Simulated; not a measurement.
# AgC2N2S2, PBE: a self-consistent calculation at fixed positions

Program: an electronic-structure code (development build), plane waves with its own PAW datasets. The cell is a known structure type with other elements put in, then strained and with its atoms displaced. It was generated, and needn't be a real material.

## Input

Lengths are in Å, energies in eV and positions fractional. Keys for the starting density, mixing and convergence are left out.

```yaml
crystal:
  lattice:
    - [4.024739, -0.007954, -0.023617]
    - [1.69611, 5.287034, -0.000322]
    - [0.49764, 1.137115, 6.116237]
  atoms:
    - { symbol: Ag, position: [0.997766, 0.00019, 0.02311] }
    - { symbol: C, position: [0.219974, 0.513519, 0.766967] }
    - { symbol: C, position: [0.773492, 0.500974, 0.2099] }
    - { symbol: "N", position: [0.863294, 0.283618, 0.163501] }
    - { symbol: "N", position: [0.163342, 0.72419, 0.840283] }
    - { symbol: S, position: [0.322163, 0.212453, 0.711438] }
    - { symbol: S, position: [0.633425, 0.774005, 0.284388] }
kpoints:
  mp_grid: { grid: [5, 4, 3], shift: [0.0, 0.0, 0.0] }
magnetization:
  spin_polarized: false
scf:
  occupations: { method: methfessel_paxton, width: 0.0128 }
  lower_state_search: "off"
hamiltonian:
  pseudopotentials: { kind: paw }
  xc: pbe
basis:
  ecutwfc: 420
```

## Result

- Free energy: -10660.5773 eV per cell, -1522.9396 eV per atom (its zero depends on the PAW datasets)
- Energy extrapolated to zero smearing: -10660.5772 eV per cell
- Valence electrons: 49
- k-points at the start of the run: 31
- Spin: not polarised

Electrons near each atom are the smooth valence density's integral over a sphere (radii in Å: Ag 1.40, C 1.06, N 1.02, S 1.32). The spheres may overlap, only waves up to 11 Å⁻¹ are summed, and the values aren't ionic charges.

| Atom | Electrons |
|---|---|
| Ag 1 | 18.46 |
| C 2 | 4.33 |
| C 3 | 4.67 |
| N 4 | 5.31 |
| N 5 | 5.10 |
| S 6 | 5.49 |
| S 7 | 5.72 |

Long-wave Fourier components of the smooth valence density, as its integral over the cell times exp(-iG·r), in electrons:

| h k l | d, Å | Re | Im |
|---|---|---|---|
| 0 0 1 | 6.117 | 20.5 | -2.44 |
| 0 1 0 | 5.199 | 9.90 | 0.37 |
| 0 1 1 | 4.381 | 13.5 | -1.58 |
| 1 0 0 | 3.834 | 16.1 | -0.64 |
| 0 1 -1 | 3.644 | 12.1 | 1.82 |
| 1 1 0 | 3.643 | 12.6 | -1.52 |
| 1 1 1 | 3.348 | 5.58 | -1.98 |
| 1 0 1 | 3.270 | 30.2 | -1.16 |
| 1 0 -1 | 3.228 | 1.94 | 2.02 |
| 0 0 2 | 3.058 | 0.30 | -4.31 |
| 1 1 -1 | 2.950 | 25.6 | 1.42 |
| 0 1 2 | 2.879 | 7.55 | -3.10 |
| 1 -1 0 | 2.725 | 8.43 | 0.77 |
| 0 2 0 | 2.600 | 5.58 | -0.40 |

This state isn't known to be the ground state.
